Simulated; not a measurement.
# C2H6, r2SCAN: a self-consistent calculation at fixed positions

Program: an electronic-structure code (development build), plane waves with its own PAW datasets. The system is an isolated atom, molecule or cluster in a periodic box.

## Input

Lengths are in Å, energies in eV and positions fractional. Keys for the starting density, mixing and convergence are left out.

```yaml
crystal:
  lattice:
    - [11.484766, 0.0, 0.0]
    - [0.0, 12.085967, 0.0]
    - [0.0, 0.0, 11.880098]
  atoms:
    - { symbol: C, position: [0.483484728, 0.564564259, 0.520279812] }
    - { symbol: C, position: [0.50762936, 0.437860117, 0.491636221] }
    - { symbol: H, position: [0.551497121, 0.612508468, 0.479964648] }
    - { symbol: H, position: [0.407775836, 0.587227343, 0.492388654] }
    - { symbol: H, position: [0.490873488, 0.567927199, 0.605793675] }
    - { symbol: H, position: [0.592224164, 0.42254377, 0.49790856] }
    - { symbol: H, position: [0.493719369, 0.429121129, 0.394206325] }
    - { symbol: H, position: [0.437533222, 0.387491532, 0.525744045] }
kpoints:
  mp_grid: { grid: [1, 1, 1], shift: [0.0, 0.0, 0.0] }
magnetization:
  spin_polarized: false
scf:
  occupations: { method: fermi_dirac }
  lower_state_search: "off"
hamiltonian:
  pseudopotentials: { kind: paw }
  xc: r2scan
basis:
  ecutwfc: 500
```

## Result

- Free energy: -599.7171 eV per cell, -74.9646 eV per atom (its zero depends on the PAW datasets)
- Energy extrapolated to zero smearing: -599.7171 eV per cell
- Valence electrons: 14
- k-points at the start of the run: 1
- Spin: not polarised

Electrons near each atom are the smooth valence density's integral over a sphere (radii in Å: C 1.06, H 0.66). The spheres may overlap, only waves up to 11 Å⁻¹ are summed, and the values aren't ionic charges.

| Atom | Electrons |
|---|---|
| C 1 | 4.78 |
| C 2 | 4.58 |
| H 3 | 0.89 |
| H 4 | 1.05 |
| H 5 | 0.98 |
| H 6 | 1.01 |
| H 7 | 0.80 |
| H 8 | 0.88 |

Long-wave Fourier components of the smooth valence density, as its integral over the cell times exp(-iG·r), in electrons:

| h k l | d, Å | Re | Im |
|---|---|---|---|
| 0 1 0 | 12.086 | -12.1 | 0.09 |
| 0 0 1 | 11.880 | -13.1 | 0.26 |
| 1 0 0 | 11.485 | -13.1 | -0.37 |
| 0 1 1 | 8.472 | 10.7 | -0.32 |
| 0 1 -1 | 8.472 | 11.9 | 0.15 |
| 1 1 0 | 8.325 | 11.6 | 0.23 |
| 1 -1 0 | 8.325 | 11.0 | 0.39 |
| 1 0 1 | 8.257 | 12.4 | 0.08 |
| 1 0 -1 | 8.257 | 12.1 | 0.59 |
| 1 1 1 | 6.818 | -10.4 | 0.04 |
| 1 1 -1 | 6.818 | -11.3 | -0.44 |
| 1 -1 1 | 6.818 | -10.9 | -0.15 |
| 1 -1 -1 | 6.818 | -9.58 | -0.56 |
| 0 2 0 | 6.043 | 7.24 | -0.12 |

This state isn't known to be the ground state.
